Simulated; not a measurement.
# LuP, PBE: a self-consistent calculation at fixed positions

Program: an electronic-structure code (development build), plane waves with its own PAW datasets. The cell is a known structure type with other elements put in, then strained and with its atoms displaced. It was generated, and needn't be a real material.

## Input

Lengths are in Å, energies in eV and positions fractional. Keys for the starting density, mixing and convergence are left out.

```yaml
crystal:
  lattice:
    - [-0.003409, 2.722528, 2.711018]
    - [2.703333, 0.002931, 2.704679]
    - [2.705833, 2.718689, 0.000431]
  atoms:
    - { symbol: Lu, position: [0.039068, 0.933012, 0.012388] }
    - { symbol: P, position: [0.551083, 0.45138, 0.487831] }
kpoints:
  mp_grid: { grid: [6, 6, 6], shift: [0.0, 0.0, 0.0] }
magnetization:
  spin_polarized: false
scf:
  occupations: { method: fermi_dirac }
  lower_state_search: "off"
hamiltonian:
  pseudopotentials: { kind: paw }
  xc: pbe
basis:
  ecutwfc: 420
```

## Result

- Free energy: -15491.1891 eV per cell, -7745.5946 eV per atom (its zero depends on the PAW datasets)
- Energy extrapolated to zero smearing: -15491.1837 eV per cell
- Valence electrons: 30
- k-points at the start of the run: 112
- Spin: not polarised

Electrons near each atom are the smooth valence density's integral over a sphere (radii in Å: Lu 1.40, P 1.39). The spheres may overlap, only waves up to 11 Å⁻¹ are summed, and the values aren't ionic charges.

| Atom | Electrons |
|---|---|
| Lu 1 | 23.01 |
| P 2 | 4.81 |

Long-wave Fourier components of the smooth valence density, as its integral over the cell times exp(-iG·r), in electrons:

| h k l | d, Å | Re | Im |
|---|---|---|---|
| 1 0 0 | 3.136 | 15.2 | -3.63 |
| 1 1 1 | 3.130 | 15.5 | 1.59 |
| 0 0 1 | 3.130 | 15.5 | -1.54 |
| 0 1 0 | 3.126 | 14.1 | 6.59 |
| 1 0 1 | 2.719 | 16.7 | -5.48 |
| 1 1 0 | 2.708 | 17.3 | 2.77 |
| 0 1 1 | 2.706 | 16.5 | 5.95 |
| 2 1 1 | 1.921 | 12.1 | -1.82 |
| 1 -1 0 | 1.919 | 9.59 | -7.53 |
| 1 1 2 | 1.918 | 12.2 | 0.27 |
| 0 1 -1 | 1.916 | 10.7 | 5.77 |
| 1 0 -1 | 1.916 | 12.0 | -2.07 |
| 1 2 1 | 1.912 | 10.5 | 5.98 |
| 2 0 1 | 1.640 | 8.43 | -5.38 |

This state isn't known to be the ground state.
